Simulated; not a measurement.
# AsPdHf, PBEsol with spin-orbit coupling: a self-consistent calculation at fixed positions

Program: an electronic-structure code (development build), plane waves with its own PAW datasets. The cell is a known structure type with other elements put in, then strained and with its atoms displaced. It was generated, and needn't be a real material.

## Input

Lengths are in Å, energies in eV and positions fractional. Keys for the starting density, mixing and convergence are left out.

```yaml
crystal:
  lattice:
    - [1.893856, 3.281834, 0.007148]
    - [-1.897328, 3.283838, 0.007395]
    - [-0.000401, 0.013615, 6.148479]
  atoms:
    - { symbol: As, position: [0.361422, 0.306334, 0.218283] }
    - { symbol: Pd, position: [0.234566, 0.392183, 0.631791], spin: 1, spin_axis: [-7.0e-05, 0.00221, 1.0] }
    - { symbol: Hf, position: [0.998249, 0.983449, 0.05316] }
kpoints:
  mp_grid: { grid: [6, 6, 3], shift: [0.0, 0.5, 0.0] }
magnetization:
  noncollinear: true
  spin_orbit: true
scf:
  occupations: { method: methfessel_paxton, width: 0.0639 }
hamiltonian:
  pseudopotentials: { kind: paw_fr }
  xc: pbesol
basis:
  ecutwfc: 420
```

## Result

- Free energy: -27336.5519 eV per cell, -9112.1840 eV per atom (its zero depends on the PAW datasets)
- Energy extrapolated to zero smearing: -27336.5519 eV per cell
- Valence electrons: 59
- k-points at the start of the run: 108
- Spin: spinor wavefunctions, with every site's spin moment under 0.01 μB

Electrons near each atom are the smooth valence density's integral over a sphere (radii in Å: As 1.40, Pd 1.40, Hf 1.40). The spheres may overlap, only waves up to 11 Å⁻¹ are summed, and the values aren't ionic charges.

| Atom | Electrons |
|---|---|
| As 1 | 14.67 |
| Pd 2 | 16.94 |
| Hf 3 | 24.15 |

Long-wave Fourier components of the smooth valence density, as its integral over the cell times exp(-iG·r), in electrons:

| h k l | d, Å | Re | Im |
|---|---|---|---|
| 0 0 1 | 6.148 | 13.6 | -8.91 |
| 0 1 0 | 3.285 | 4.83 | -15.9 |
| 1 1 0 | 3.283 | 4.22 | 20.3 |
| 1 0 0 | 3.282 | 12.6 | -20.3 |
| 0 0 2 | 3.074 | 3.29 | -26.9 |
| 1 1 1 | 2.901 | 23.4 | -8.45 |
| 0 1 1 | 2.900 | 17.9 | -4.16 |
| 1 0 1 | 2.898 | 15.0 | 7.65 |
| 0 1 -1 | 2.894 | 24.4 | 13.2 |
| 1 0 -1 | 2.893 | 12.9 | 4.74 |
| 1 1 -1 | 2.891 | 17.1 | 4.75 |
| 1 1 2 | 2.249 | 25.0 | -6.58 |
| 0 1 2 | 2.247 | 6.36 | 7.77 |
| 1 0 2 | 2.246 | 4.57 | -0.91 |

This state isn't known to be the ground state.
